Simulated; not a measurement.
# Ga4Ni2Hf, a composed functional: a self-consistent calculation at fixed positions

Program: an electronic-structure code (development build), plane waves with its own PAW datasets. The cell is a known structure type with other elements put in, then strained and with its atoms displaced. It was generated, and needn't be a real material.

## Input

Lengths are in Å, energies in eV and positions fractional. Keys for the starting density, mixing and convergence are left out.

```yaml
crystal:
  lattice:
    - [-0.006645, 0.062412, 5.394257]
    - [3.200791, -3.235, 2.654798]
    - [3.144033, 3.171597, -2.662945]
  atoms:
    - { symbol: Ga, position: [0.313469, 0.994046, 0.613105] }
    - { symbol: Ga, position: [0.257319, 0.446492, 0.951811] }
    - { symbol: Ga, position: [0.757532, 0.960392, 0.36817] }
    - { symbol: Ga, position: [0.670674, 0.665899, 0.015342] }
    - { symbol: Ni, position: [0.758259, 0.520166, 0.476853] }
    - { symbol: Ni, position: [0.228212, 0.499082, 0.517378] }
    - { symbol: Hf, position: [0.973592, 0.981643, 0.982849] }
kpoints:
  mp_grid: { grid: [4, 4, 4], shift: [0.0, 0.5, 0.5] }
magnetization:
  spin_polarized: false
scf:
  occupations: { method: methfessel_paxton, width: 0.0223 }
  lower_state_search: "off"
hamiltonian:
  pseudopotentials: { kind: paw }
  xc: { exchange: { b88: 0.34, rpw86: 0.66 }, correlation: lyp }
basis:
  ecutwfc: 420
```

## Result

- Free energy: -42714.7910 eV per cell, -6102.1130 eV per atom (its zero depends on the PAW datasets)
- Energy extrapolated to zero smearing: -42714.7910 eV per cell
- Valence electrons: 114
- k-points at the start of the run: 32
- Spin: not polarised

Electrons near each atom are the smooth valence density's integral over a sphere (radii in Å: Ga 1.40, Ni 1.38, Hf 1.40). The spheres may overlap, only waves up to 11 Å⁻¹ are summed, and the values aren't ionic charges.

| Atom | Electrons |
|---|---|
| Ga 1 | 12.29 |
| Ga 2 | 12.39 |
| Ga 3 | 12.57 |
| Ga 4 | 12.56 |
| Ni 5 | 17.63 |
| Ni 6 | 17.71 |
| Hf 7 | 24.01 |

Long-wave Fourier components of the smooth valence density, as its integral over the cell times exp(-iG·r), in electrons:

| h k l | d, Å | Re | Im |
|---|---|---|---|
| 0 1 0 | 4.574 | -4.64 | 13.4 |
| 0 0 1 | 4.485 | -4.60 | 2.99 |
| 1 0 0 | 4.190 | 14.2 | 3.10 |
| 1 0 -1 | 4.113 | -7.06 | 3.14 |
| 1 1 0 | 4.105 | 0.54 | 7.40 |
| 1 1 -1 | 4.095 | 14.8 | 5.67 |
| 0 1 -1 | 3.233 | 15.9 | 4.18 |
| 0 1 1 | 3.172 | 22.2 | 3.38 |
| 2 1 -1 | 2.697 | 23.6 | -0.62 |
| 1 -1 0 | 2.581 | 25.1 | 8.63 |
| 1 -1 -1 | 2.547 | 22.9 | 10.8 |
| 1 0 1 | 2.546 | 27.7 | 1.64 |
| 1 2 -1 | 2.534 | 10.6 | -1.95 |
| 1 2 0 | 2.521 | 26.4 | -1.73 |

This state isn't known to be the ground state.
